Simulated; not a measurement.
# Tl2Cr4O8, RPBE: a self-consistent calculation at fixed positions

Program: an electronic-structure code (development build), plane waves with its own PAW datasets. The cell is a known structure type with other elements put in, at an estimated volume. It was generated, and needn't be a real material.

## Input

Lengths are in Å, energies in eV and positions fractional. Keys for the starting density, mixing and convergence are left out.

```yaml
crystal:
  lattice:
    - [0.0, 4.404781, 4.404781]
    - [4.404781, 0.0, 4.404781]
    - [4.404781, 4.404781, 0.0]
  atoms:
    - { symbol: Tl, position: [0.375, 0.375, 0.375] }
    - { symbol: Tl, position: [0.625, 0.625, 0.625] }
    - { symbol: Cr, position: [0.0, 0.0, 0.0] }
    - { symbol: Cr, position: [0.5, 0.0, 0.0] }
    - { symbol: Cr, position: [0.0, 0.0, 0.5] }
    - { symbol: Cr, position: [0.0, 0.5, 0.0] }
    - { symbol: O, position: [0.22968, 0.22968, 0.22968] }
    - { symbol: O, position: [0.18904, 0.77032, 0.77032] }
    - { symbol: O, position: [0.22968, 0.22968, 0.81096] }
    - { symbol: O, position: [0.77032, 0.18904, 0.77032] }
    - { symbol: O, position: [0.81096, 0.22968, 0.22968] }
    - { symbol: O, position: [0.77032, 0.77032, 0.77032] }
    - { symbol: O, position: [0.22968, 0.81096, 0.22968] }
    - { symbol: O, position: [0.77032, 0.77032, 0.18904] }
kpoints:
  mp_grid: { grid: [4, 4, 4], shift: [0.0, 0.0, 0.0] }
magnetization:
  spin_polarized: false
scf:
  occupations: { method: fermi_dirac }
  lower_state_search: "off"
hamiltonian:
  pseudopotentials: { kind: paw }
  xc: rpbe
basis:
  ecutwfc: 420
```

## Result

- Free energy: -40996.0203 eV per cell, -2928.2872 eV per atom (its zero depends on the PAW datasets)
- Energy extrapolated to zero smearing: -40995.5793 eV per cell
- Valence electrons: 130
- k-points at the start of the run: 8
- Spin: not polarised

Electrons near each atom are the smooth valence density's integral over a sphere (radii in Å: Tl 1.40, Cr 1.40, O 0.95). The spheres may overlap, only waves up to 11 Å⁻¹ are summed, and the values aren't ionic charges.

| Atom | Electrons |
|---|---|
| Tl 1 | 11.43 |
| Tl 2 | 11.43 |
| Cr 3 | 13.78 |
| Cr 4 | 13.78 |
| Cr 5 | 13.78 |
| Cr 6 | 13.78 |
| O 7 | 5.68 |
| O 8 | 5.68 |
| O 9 | 5.68 |
| O 10 | 5.68 |
| O 11 | 5.68 |
| O 12 | 5.68 |
| O 13 | 5.68 |
| O 14 | 5.68 |

Long-wave Fourier components of the smooth valence density, as its integral over the cell times exp(-iG·r), in electrons:

| h k l | d, Å | Re | Im |
|---|---|---|---|
| 0 0 1 | 5.086 | 17.6 | 0.00 |
| 0 1 0 | 5.086 | 17.6 | 0.00 |
| 1 0 0 | 5.086 | 17.6 | 0.00 |
| 1 1 1 | 5.086 | -17.6 | 0.00 |
| 0 1 -1 | 3.115 | 16.7 | 0.00 |
| 1 0 -1 | 3.115 | 16.7 | 0.00 |
| 1 1 2 | 3.115 | -16.7 | 0.00 |
| 1 2 1 | 3.115 | -16.7 | 0.00 |
| 1 -1 0 | 3.115 | 16.7 | 0.00 |
| 2 1 1 | 3.115 | -16.7 | 0.00 |
| 0 1 2 | 2.656 | 23.4 | 0.00 |
| 0 2 1 | 2.656 | 23.4 | 0.00 |
| 1 0 2 | 2.656 | 23.4 | 0.00 |
| 1 1 -1 | 2.656 | -23.4 | 0.00 |

This state isn't known to be the ground state.
